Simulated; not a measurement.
# PdCs2Br6, a composed functional: a self-consistent calculation at fixed positions

Program: an electronic-structure code (development build), plane waves with its own PAW datasets. The cell is a known structure type with other elements put in, at an estimated volume. It was generated, and needn't be a real material.

## Input

Lengths are in Å, energies in eV and positions fractional. Keys for the starting density, mixing and convergence are left out.

```yaml
crystal:
  lattice:
    - [0.0, 5.047039, 5.047039]
    - [5.047039, 0.0, 5.047039]
    - [5.047039, 5.047039, 0.0]
  atoms:
    - { symbol: Pd, position: [0.0, 0.0, 0.0] }
    - { symbol: Cs, position: [0.25, 0.25, 0.25] }
    - { symbol: Cs, position: [0.75, 0.75, 0.75] }
    - { symbol: Br, position: [0.75, 0.25, 0.25] }
    - { symbol: Br, position: [0.25, 0.75, 0.25] }
    - { symbol: Br, position: [0.25, 0.75, 0.75] }
    - { symbol: Br, position: [0.75, 0.25, 0.75] }
    - { symbol: Br, position: [0.25, 0.25, 0.75] }
    - { symbol: Br, position: [0.75, 0.75, 0.25] }
kpoints:
  mp_grid: { grid: [2, 2, 2], shift: [0, 0, 0] }
magnetization:
  spin_polarized: false
scf:
  occupations: { method: fermi_dirac }
hamiltonian:
  pseudopotentials: { kind: paw }
  xc: { exchange: pbe, correlation: pbe, exx: { coeff: 0.239 } }
basis:
  ecutwfc: 420
```

## Result

The hybrid ran on the mesh above. Its free energy and density were then corrected to a 3×3×3 mesh, by adding the change that a PBE run showed between the two meshes.

- Free energy: -35041.5038 eV per cell, -3893.5004 eV per atom (its zero depends on the PAW datasets)
- Valence electrons: 78
- k-points at the start of the run: 3
- Spin: not polarised

Electrons near each atom are the smooth valence density's integral over a sphere (radii in Å: Pd 1.40, Cs 1.40, Br 1.40). The spheres may overlap, only waves up to 11 Å⁻¹ are summed, and the values aren't ionic charges.

| Atom | Electrons |
|---|---|
| Pd 1 | 17.22 |
| Cs 2 | 6.72 |
| Cs 3 | 6.72 |
| Br 4 | 6.07 |
| Br 5 | 6.07 |
| Br 6 | 6.07 |
| Br 7 | 6.07 |
| Br 8 | 6.07 |
| Br 9 | 6.07 |

Long-wave Fourier components of the smooth valence density, as its integral over the cell times exp(-iG·r), in electrons:

| h k l | d, Å | Re | Im |
|---|---|---|---|
| 0 0 1 | 5.828 | 15.8 | 0.00 |
| 0 1 0 | 5.828 | 15.8 | 0.00 |
| 1 0 0 | 5.828 | 15.8 | 0.00 |
| 1 1 1 | 5.828 | 15.8 | 0.00 |
| 0 1 1 | 5.047 | 13.4 | 0.00 |
| 1 0 1 | 5.047 | 13.4 | 0.00 |
| 1 1 0 | 5.047 | 13.4 | 0.00 |
| 0 1 -1 | 3.569 | 13.3 | 0.00 |
| 1 0 -1 | 3.569 | 13.3 | 0.00 |
| 1 1 2 | 3.569 | 13.3 | 0.00 |
| 1 2 1 | 3.569 | 13.3 | 0.00 |
| 1 -1 0 | 3.569 | 13.3 | 0.00 |
| 2 1 1 | 3.569 | 13.3 | 0.00 |
| 0 1 2 | 3.043 | 11.7 | 0.00 |

This state isn't known to be the ground state.
